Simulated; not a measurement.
# Eu2Ge2K2Se8, PBE: a self-consistent calculation at fixed positions

Program: an electronic-structure code (development build), plane waves with its own PAW datasets. The cell is a known structure type with other elements put in, then strained and with its atoms displaced. It was generated, and needn't be a real material.

## Input

Lengths are in Å, energies in eV and positions fractional. Keys for the starting density, mixing and convergence are left out.

```yaml
crystal:
  lattice:
    - [6.837532, -0.131464, 0.089797]
    - [-0.134271, 6.833785, -0.120005]
    - [-2.64923, -0.09473, 8.46289]
  atoms:
    - { symbol: Eu, position: [0.276183, 0.963169, 0.956719] }
    - { symbol: Eu, position: [0.744571, 0.44642, 0.063166] }
    - { symbol: Ge, position: [0.710075, 0.975644, 0.822364] }
    - { symbol: Ge, position: [0.290213, 0.51294, 0.182031] }
    - { symbol: K, position: [0.264633, 0.980436, 0.441193] }
    - { symbol: K, position: [0.775049, 0.471937, 0.573328] }
    - { symbol: Se, position: [0.487669, 0.225083, 0.769286] }
    - { symbol: Se, position: [0.517989, 0.742736, 0.223873] }
    - { symbol: Se, position: [0.455115, 0.207967, 0.18854] }
    - { symbol: Se, position: [0.518598, 0.726508, 0.785186] }
    - { symbol: Se, position: [0.917975, 0.015805, 0.654618] }
    - { symbol: Se, position: [0.07245, 0.490389, 0.360148] }
    - { symbol: Se, position: [0.083916, 0.520794, 0.958001] }
    - { symbol: Se, position: [0.938296, 0.057842, 0.083896] }
kpoints:
  mp_grid: { grid: [3, 3, 2], shift: [0.5, 0.0, 0.5] }
magnetization:
  spin_polarized: false
scf:
  occupations: { method: fermi_dirac }
  lower_state_search: "off"
hamiltonian:
  pseudopotentials: { kind: paw }
  xc: pbe
basis:
  ecutwfc: 420
```

## Result

- Free energy: -72950.4681 eV per cell, -5210.7477 eV per atom (its zero depends on the PAW datasets)
- Energy extrapolated to zero smearing: -72949.6269 eV per cell
- Valence electrons: 208
- k-points at the start of the run: 9
- Spin: not polarised

Electrons near each atom are the smooth valence density's integral over a sphere (radii in Å: Eu 1.40, Ge 1.40, K 1.40, Se 1.40). The spheres may overlap, only waves up to 11 Å⁻¹ are summed, and the values aren't ionic charges.

| Atom | Electrons |
|---|---|
| Eu 1 | 14.76 |
| Eu 2 | 14.72 |
| Ge 3 | 13.54 |
| Ge 4 | 13.68 |
| K 5 | 7.81 |
| K 6 | 7.82 |
| Se 7 | 15.12 |
| Se 8 | 15.28 |
| Se 9 | 15.18 |
| Se 10 | 15.31 |
| Se 11 | 15.04 |
| Se 12 | 14.99 |
| Se 13 | 15.36 |
| Se 14 | 15.04 |

Long-wave Fourier components of the smooth valence density, as its integral over the cell times exp(-iG·r), in electrons:

| h k l | d, Å | Re | Im |
|---|---|---|---|
| 0 0 1 | 8.493 | 48.3 | -3.27 |
| 0 1 0 | 6.827 | 2.89 | -4.14 |
| 1 0 0 | 6.547 | -14.2 | -2.77 |
| 1 0 -1 | 6.100 | 17.3 | 0.96 |
| 0 1 -1 | 5.412 | 4.37 | -36.5 |
| 0 1 1 | 5.234 | -2.51 | 31.6 |
| 1 -1 0 | 4.841 | -10.3 | 14.1 |
| 1 1 0 | 4.617 | -2.83 | 0.40 |
| 1 -1 -1 | 4.593 | -7.92 | -5.38 |
| 1 0 1 | 4.587 | -34.6 | -6.62 |
| 1 1 -1 | 4.505 | 8.70 | -5.03 |
| 0 0 2 | 4.247 | -22.1 | -11.5 |
| 1 0 -2 | 4.147 | 32.2 | -4.22 |
| 1 -1 1 | 3.902 | -3.27 | 8.18 |

This state isn't known to be the ground state.
